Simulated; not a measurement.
# Pb2Lu6H4Au4Bi8, r2SCAN: a self-consistent calculation at fixed positions

Program: an electronic-structure code (development build), plane waves with its own PAW datasets. The cell is a stack of two films. It was generated, and needn't be a real material.

## Input

Lengths are in Å, energies in eV and positions fractional. Keys for the starting density, mixing and convergence are left out.

```yaml
crystal:
  lattice:
    - [7.059834, 0.060413, 0.027352]
    - [-0.827675, 6.67776, 0.061535]
    - [0.04964, 0.119783, 12.706962]
  atoms:
    - { symbol: Pb, position: [0.461255, 0.469898, 0.279586] }
    - { symbol: Pb, position: [0.078542, 0.88055, 0.046267] }
    - { symbol: Lu, position: [0.879542, 0.002878, 0.267349] }
    - { symbol: Lu, position: [0.645515, 0.255336, 0.051216] }
    - { symbol: Lu, position: [0.338503, 0.987772, 0.263826] }
    - { symbol: Lu, position: [0.156957, 0.31548, 0.042658] }
    - { symbol: Lu, position: [0.577296, 0.760714, 0.047848] }
    - { symbol: Lu, position: [0.931384, 0.573553, 0.260925] }
    - { symbol: H, position: [0.880799, 0.281549, 0.377544] }
    - { symbol: H, position: [0.612385, 0.008028, 0.164763] }
    - { symbol: H, position: [0.62472, 0.02237, 0.379661] }
    - { symbol: H, position: [0.904442, 0.278296, 0.155012] }
    - { symbol: Au, position: [0.211808, 0.712552, 0.551025] }
    - { symbol: Au, position: [0.711294, 0.209635, 0.571686] }
    - { symbol: Au, position: [0.226827, 0.19718, 0.82117] }
    - { symbol: Au, position: [0.727446, 0.716575, 0.809508] }
    - { symbol: Bi, position: [0.570025, 0.067822, 0.749765] }
    - { symbol: Bi, position: [0.043635, 0.833932, 0.88001] }
    - { symbol: Bi, position: [0.814877, 0.568522, 0.630816] }
    - { symbol: Bi, position: [0.360612, 0.346463, 0.48955] }
    - { symbol: Bi, position: [0.830649, 0.351187, 0.892523] }
    - { symbol: Bi, position: [0.349973, 0.590202, 0.749276] }
    - { symbol: Bi, position: [0.605995, 0.800435, 0.502061] }
    - { symbol: Bi, position: [0.07728, 0.08317, 0.626244] }
kpoints:
  mp_grid: { grid: [3, 3, 2], shift: [0.0, 0.0, 0.5] }
magnetization:
  spin_polarized: false
scf:
  occupations: { method: fermi_dirac, width: 0.0211 }
  lower_state_search: "off"
hamiltonian:
  pseudopotentials: { kind: paw }
  xc: r2scan
basis:
  ecutwfc: 500
```

## Result

- Free energy: -264300.0427 eV per cell, -11012.5018 eV per atom (its zero depends on the PAW datasets)
- Energy extrapolated to zero smearing: -264300.0316 eV per cell
- Valence electrons: 378
- k-points at the start of the run: 9
- Spin: not polarised

Electrons near each atom are the smooth valence density's integral over a sphere (radii in Å: Pb 1.40, Lu 1.40, H 0.66, Au 1.40, Bi 1.40). The spheres may overlap, only waves up to 11 Å⁻¹ are summed, and the values aren't ionic charges.

| Atom | Electrons |
|---|---|
| Pb 1 | 12.08 |
| Pb 2 | 12.69 |
| Lu 3 | 22.79 |
| Lu 4 | 23.07 |
| Lu 5 | 22.67 |
| Lu 6 | 22.78 |
| Lu 7 | 22.67 |
| Lu 8 | 22.68 |
| H 9 | 0.60 |
| H 10 | 0.68 |
| H 11 | 0.63 |
| H 12 | 0.67 |
| Au 13 | 17.83 |
| Au 14 | 18.03 |
| Au 15 | 17.98 |
| Au 16 | 18.20 |
| Bi 17 | 12.87 |
| Bi 18 | 13.53 |
| Bi 19 | 13.04 |
| Bi 20 | 12.88 |
| Bi 21 | 13.18 |
| Bi 22 | 12.83 |
| Bi 23 | 12.90 |
| Bi 24 | 12.83 |

Long-wave Fourier components of the smooth valence density, as its integral over the cell times exp(-iG·r), in electrons:

| h k l | d, Å | Re | Im |
|---|---|---|---|
| 0 0 1 | 12.705 | 26.9 | 1.20 |
| 1 0 0 | 7.013 | 0.37 | 16.1 |
| 0 1 0 | 6.684 | 13.2 | -2.00 |
| 0 0 2 | 6.353 | -8.89 | -25.6 |
| 1 0 1 | 6.166 | 10.2 | 2.34 |
| 1 0 -1 | 6.114 | 10.7 | 11.7 |
| 0 1 1 | 5.962 | 4.56 | -26.5 |
| 0 1 -1 | 5.869 | 0.36 | -2.87 |
| 1 -1 0 | 5.142 | 12.5 | -9.10 |
| 1 -1 -1 | 4.778 | 21.8 | -8.63 |
| 1 -1 1 | 4.754 | 12.1 | 9.49 |
| 1 0 2 | 4.732 | -10.6 | 7.98 |
| 1 0 -2 | 4.685 | -24.9 | -10.8 |
| 0 1 2 | 4.649 | -27.3 | -18.0 |

This state isn't known to be the ground state.
